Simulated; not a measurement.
# TmSi2, r2SCAN: a self-consistent calculation at fixed positions

Program: an electronic-structure code (development build), plane waves with its own PAW datasets. The cell is a known structure type with other elements put in, then strained and with its atoms displaced. It was generated, and needn't be a real material.

## Input

Lengths are in Å, energies in eV and positions fractional. Keys for the starting density, mixing and convergence are left out.

```yaml
crystal:
  lattice:
    - [1.724097, 3.23874, -0.0387]
    - [-1.882554, 3.330225, 0.049261]
    - [-0.101638, 0.007046, 4.406339]
  atoms:
    - { symbol: Tm, position: [0.993098, 0.014149, 0.993981] }
    - { symbol: Si, position: [0.329578, 0.327417, 0.49537] }
    - { symbol: Si, position: [0.654256, 0.673361, 0.496543] }
kpoints:
  mp_grid: { grid: [6, 6, 4], shift: [0.5, 0.5, 0.0] }
magnetization:
  spin_polarized: true
scf:
  occupations: { method: methfessel_paxton, width: 0.031 }
hamiltonian:
  pseudopotentials: { kind: paw }
  xc: r2scan
basis:
  ecutwfc: 500
```

## Result

- Free energy: -14201.6717 eV per cell, -4733.8906 eV per atom (its zero depends on the PAW datasets)
- Energy extrapolated to zero smearing: -14201.6717 eV per cell
- Valence electrons: 31
- k-points at the start of the run: 72
- Spin: collinear
- Total spin moment of the cell: about 1.4 μB

Electrons near each atom are the smooth valence density's integral over a sphere (radii in Å: Tm 1.40, Si 1.40). The spheres may overlap, only waves up to 11 Å⁻¹ are summed, and the values aren't ionic charges. The spin moments are the program's own, from other spheres that don't overlap.

| Atom | Electrons | Spin moment, μB |
|---|---|---|
| Tm 1 | 20.92 | 1.46 |
| Si 2 | 4.16 | -0.01 |
| Si 3 | 4.16 | -0.01 |

Long-wave Fourier components of the smooth valence density, as its integral over the cell times exp(-iG·r), in electrons:

| h k l | d, Å | Re | Im |
|---|---|---|---|
| 0 0 1 | 4.402 | 14.2 | 0.60 |
| 1 1 0 | 3.281 | 15.0 | -0.83 |
| 0 1 0 | 3.224 | 15.0 | -1.46 |
| 1 0 0 | 3.093 | 14.7 | 0.63 |
| 0 1 1 | 2.656 | 15.3 | -0.73 |
| 1 1 1 | 2.633 | 15.2 | -0.05 |
| 1 1 -1 | 2.629 | 15.2 | -1.19 |
| 1 0 -1 | 2.580 | 15.0 | 0.10 |
| 0 1 -1 | 2.550 | 14.6 | -1.80 |
| 1 0 1 | 2.485 | 14.4 | 1.17 |
| 0 0 2 | 2.201 | 13.0 | 0.97 |
| 1 2 0 | 1.912 | 10.9 | -1.49 |
| 0 1 2 | 1.856 | 10.8 | -0.14 |
| 2 1 0 | 1.830 | 10.3 | -0.05 |

This state isn't known to be the ground state. An open f shell has many self-consistent states, and a run often ends in a higher one.
